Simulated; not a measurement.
# Na, PBE: a self-consistent calculation at fixed positions

Program: an electronic-structure code (development build), plane waves with its own PAW datasets. The system is an isolated atom, molecule or cluster in a periodic box.

## Input

Lengths are in Å, energies in eV and positions fractional. Keys for the starting density, mixing and convergence are left out.

```yaml
crystal:
  lattice:
    - [9.253784, 0.0, 0.0]
    - [0.0, 5.694682, 0.0]
    - [0.0, 0.0, 8.753573]
  atoms:
    - { symbol: Na, position: [0.144257, 0.437077, 0.676943] }
kpoints:
  mp_grid: { grid: [1, 1, 1], shift: [0.0, 0.0, 0.0] }
magnetization:
  spin_polarized: false
scf:
  occupations: { method: fermi_dirac }
  lower_state_search: "off"
hamiltonian:
  pseudopotentials: { kind: paw }
  xc: pbe
basis:
  ecutwfc: 420
```

## Result

- Free energy: -1485.6444 eV per cell, -1485.6444 eV per atom (its zero depends on the PAW datasets)
- Energy extrapolated to zero smearing: -1485.5751 eV per cell
- Valence electrons: 9
- k-points at the start of the run: 1
- Spin: not polarised

Electrons near each atom are the smooth valence density's integral over a sphere (radii in Å: Na 1.40). The spheres may overlap, only waves up to 11 Å⁻¹ are summed, and the values aren't ionic charges.

| Atom | Electrons |
|---|---|
| Na 1 | 8.13 |

Long-wave Fourier components of the smooth valence density, as its integral over the cell times exp(-iG·r), in electrons:

| h k l | d, Å | Re | Im |
|---|---|---|---|
| 1 0 0 | 9.254 | 5.23 | -6.68 |
| 0 0 1 | 8.754 | -3.73 | 7.55 |
| 1 0 1 | 6.359 | 3.49 | 7.28 |
| 1 0 -1 | 6.359 | -7.90 | -1.65 |
| 0 1 0 | 5.695 | -7.17 | -2.99 |
| 1 1 0 | 4.850 | -6.60 | 3.70 |
| 1 -1 0 | 4.850 | -2.01 | 7.29 |
| 0 1 1 | 4.774 | 5.69 | -4.96 |
| 0 1 -1 | 4.774 | 0.48 | 7.53 |
| 2 0 0 | 4.627 | -1.82 | -7.37 |
| 0 0 2 | 4.377 | -4.55 | -5.95 |
| 1 1 1 | 4.242 | -0.38 | -7.35 |
| 1 1 -1 | 4.242 | 6.07 | 4.16 |
| 1 -1 1 | 4.242 | -5.50 | -4.90 |

This state isn't known to be the ground state.
